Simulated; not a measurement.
# Y2F2Ga2, r2SCAN: a self-consistent calculation at fixed positions

Program: an electronic-structure code (development build), plane waves with its own PAW datasets. The cell is a known structure type with other elements put in, at an estimated volume. It was generated, and needn't be a real material.

## Input

Lengths are in Å, energies in eV and positions fractional. Keys for the starting density, mixing and convergence are left out.

```yaml
crystal:
  lattice:
    - [4.099662, 0.0, 0.0]
    - [-2.049831, 3.550413, 0.0]
    - [-2.049831, 1.183471, 6.798582]
  atoms:
    - { symbol: "Y", position: [0.2412, 0.7588, 0.7236] }
    - { symbol: "Y", position: [0.7588, 0.2412, 0.2764] }
    - { symbol: F, position: [0.372, 0.628, 0.116] }
    - { symbol: F, position: [0.628, 0.372, 0.884] }
    - { symbol: Ga, position: [0.117, 0.883, 0.351] }
    - { symbol: Ga, position: [0.883, 0.117, 0.649] }
kpoints:
  mp_grid: { grid: [5, 5, 3], shift: [0.0, 0.0, 0.5] }
magnetization:
  spin_polarized: false
scf:
  occupations: { method: fermi_dirac }
  lower_state_search: "off"
hamiltonian:
  pseudopotentials: { kind: paw }
  xc: r2scan
basis:
  ecutwfc: 500
```

## Result

- Free energy: -16917.7391 eV per cell, -2819.6232 eV per atom (its zero depends on the PAW datasets)
- Energy extrapolated to zero smearing: -16917.7005 eV per cell
- Valence electrons: 62
- k-points at the start of the run: 24
- Spin: not polarised

Electrons near each atom are the smooth valence density's integral over a sphere (radii in Å: Y 1.40, F 0.96, Ga 1.40). The spheres may overlap, only waves up to 11 Å⁻¹ are summed, and the values aren't ionic charges.

| Atom | Electrons |
|---|---|
| Y 1 | 9.24 |
| Y 2 | 9.24 |
| F 3 | 6.70 |
| F 4 | 6.70 |
| Ga 5 | 12.64 |
| Ga 6 | 12.64 |

Long-wave Fourier components of the smooth valence density, as its integral over the cell times exp(-iG·r), in electrons:

| h k l | d, Å | Re | Im |
|---|---|---|---|
| 0 0 1 | 6.799 | -7.35 | 0.00 |
| 0 1 0 | 3.498 | 7.26 | 0.00 |
| 1 0 0 | 3.498 | 7.26 | 0.00 |
| 1 -1 -1 | 3.498 | 7.26 | 0.00 |
| 0 0 2 | 3.399 | -15.5 | 0.00 |
| 0 1 1 | 3.353 | -10.2 | 0.00 |
| 1 0 -1 | 3.353 | -10.2 | 0.00 |
| 1 -1 0 | 3.353 | -10.2 | 0.00 |
| 0 1 -1 | 2.914 | -18.5 | 0.00 |
| 1 0 1 | 2.914 | -18.5 | 0.00 |
| 1 -1 -2 | 2.914 | -18.5 | 0.00 |
| 0 1 2 | 2.678 | -5.61 | 0.00 |
| 1 0 -2 | 2.678 | -5.61 | 0.00 |
| 1 -1 1 | 2.678 | -5.61 | 0.00 |

This state isn't known to be the ground state.
